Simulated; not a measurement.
# SiTlS2, PBE: a self-consistent calculation at fixed positions

Program: an electronic-structure code (development build), plane waves with its own PAW datasets. The cell is a known structure type with other elements put in, at an estimated volume. It was generated, and needn't be a real material.

## Input

Lengths are in Å, energies in eV and positions fractional. Keys for the starting density, mixing and convergence are left out.

```yaml
crystal:
  lattice:
    - [0.0, -1.88942, 3.136647]
    - [0.904449, -1.658884, -3.136647]
    - [7.412497, 0.0, 0.0]
  atoms:
    - { symbol: Si, position: [0.5, 0.0, 0.5] }
    - { symbol: Tl, position: [0.0, 0.0, 0.0] }
    - { symbol: S, position: [0.77, 0.54, 0.69] }
    - { symbol: S, position: [0.23, 0.46, 0.31] }
kpoints:
  mp_grid: { grid: [6, 6, 3], shift: [0.0, 0.5, 0.0] }
magnetization:
  spin_polarized: false
scf:
  occupations: { method: cold, width: 0.0464 }
  lower_state_search: "off"
hamiltonian:
  pseudopotentials: { kind: paw }
  xc: pbe
basis:
  ecutwfc: 420
```

## Result

- Free energy: -13884.9843 eV per cell, -3471.2461 eV per atom (its zero depends on the PAW datasets)
- Energy extrapolated to zero smearing: -13884.9845 eV per cell
- Valence electrons: 29
- k-points at the start of the run: 33
- Spin: not polarised

Electrons near each atom are the smooth valence density's integral over a sphere (radii in Å: Si 1.40, Tl 1.40, S 1.32). The spheres may overlap, only waves up to 11 Å⁻¹ are summed, and the values aren't ionic charges.

| Atom | Electrons |
|---|---|
| Si 1 | 3.14 |
| Tl 2 | 11.23 |
| S 3 | 5.31 |
| S 4 | 5.31 |

Long-wave Fourier components of the smooth valence density, as its integral over the cell times exp(-iG·r), in electrons:

| h k l | d, Å | Re | Im |
|---|---|---|---|
| 0 0 1 | 7.105 | 4.43 | 0.00 |
| 0 0 2 | 3.552 | 4.68 | 0.00 |
| 1 -1 0 | 3.137 | 6.86 | 0.00 |
| 0 1 1 | 3.137 | 6.84 | 0.00 |
| 1 0 0 | 3.137 | 6.86 | 0.00 |
| 1 0 1 | 3.039 | 2.84 | 0.00 |
| 1 -1 -1 | 3.039 | 2.84 | 0.00 |
| 0 1 0 | 3.039 | 2.82 | 0.00 |
| 0 1 2 | 2.725 | 10.7 | 0.00 |
| 1 0 -1 | 2.725 | 10.7 | 0.00 |
| 1 -1 1 | 2.725 | 10.7 | 0.00 |
| 1 -1 -2 | 2.544 | 7.33 | 0.00 |
| 1 0 2 | 2.544 | 7.33 | 0.00 |
| 0 1 -1 | 2.544 | 7.33 | 0.00 |

This state isn't known to be the ground state.
